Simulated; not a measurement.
# SrSiI3, a composed functional: a self-consistent calculation at fixed positions

Program: an electronic-structure code (development build), plane waves with its own PAW datasets. The cell is a known structure type with other elements put in, at an estimated volume. It was generated, and needn't be a real material.

## Input

Lengths are in Å, energies in eV and positions fractional. Keys for the starting density, mixing and convergence are left out.

```yaml
crystal:
  lattice:
    - [5.136872, 0.0, 0.0]
    - [0.0, 5.136872, 0.0]
    - [0.0, 0.0, 5.136872]
  atoms:
    - { symbol: Sr, position: [0.0, 0.0, 0.0] }
    - { symbol: Si, position: [0.5, 0.5, 0.5] }
    - { symbol: I, position: [0.0, 0.5, 0.5] }
    - { symbol: I, position: [0.5, 0.0, 0.5] }
    - { symbol: I, position: [0.5, 0.5, 0.0] }
kpoints:
  mp_grid: { grid: [2, 2, 2], shift: [0, 0, 0] }
magnetization:
  spin_polarized: false
scf:
  occupations: { method: fermi_dirac }
hamiltonian:
  pseudopotentials: { kind: paw }
  xc:
    exchange: pbe
    correlation: pbe
    exx: { coeff: 0.245, omega: 0.114 }
basis:
  ecutwfc: 420
```

## Result

The hybrid ran on the mesh above. Its free energy and density were then corrected to a 4×4×4 mesh, by adding the change that a PBE run showed between the two meshes.

- Free energy: -26735.7549 eV per cell, -5347.1510 eV per atom (its zero depends on the PAW datasets)
- Valence electrons: 65
- k-points at the start of the run: 4
- Spin: not polarised

Electrons near each atom are the smooth valence density's integral over a sphere (radii in Å: Sr 1.40, Si 1.40, I 1.40). The spheres may overlap, only waves up to 11 Å⁻¹ are summed, and the values aren't ionic charges.

| Atom | Electrons |
|---|---|
| Sr 1 | 7.96 |
| Si 2 | 3.73 |
| I 3 | 15.29 |
| I 4 | 15.29 |
| I 5 | 15.29 |

Long-wave Fourier components of the smooth valence density, as its integral over the cell times exp(-iG·r), in electrons:

| h k l | d, Å | Re | Im |
|---|---|---|---|
| 0 0 1 | 5.137 | -9.34 | 0.00 |
| 0 1 0 | 5.137 | -9.34 | 0.00 |
| 1 0 0 | 5.137 | -9.34 | 0.00 |
| 0 1 1 | 3.632 | -4.52 | 0.00 |
| 0 1 -1 | 3.632 | -4.52 | 0.00 |
| 1 0 1 | 3.632 | -4.52 | 0.00 |
| 1 0 -1 | 3.632 | -4.52 | 0.00 |
| 1 1 0 | 3.632 | -4.52 | 0.00 |
| 1 -1 0 | 3.632 | -4.52 | 0.00 |
| 1 1 1 | 2.966 | 33.5 | 0.00 |
| 1 1 -1 | 2.966 | 33.5 | 0.00 |
| 1 -1 1 | 2.966 | 33.5 | 0.00 |
| 1 -1 -1 | 2.966 | 33.5 | 0.00 |
| 0 0 2 | 2.568 | 30.6 | 0.00 |

This state isn't known to be the ground state.
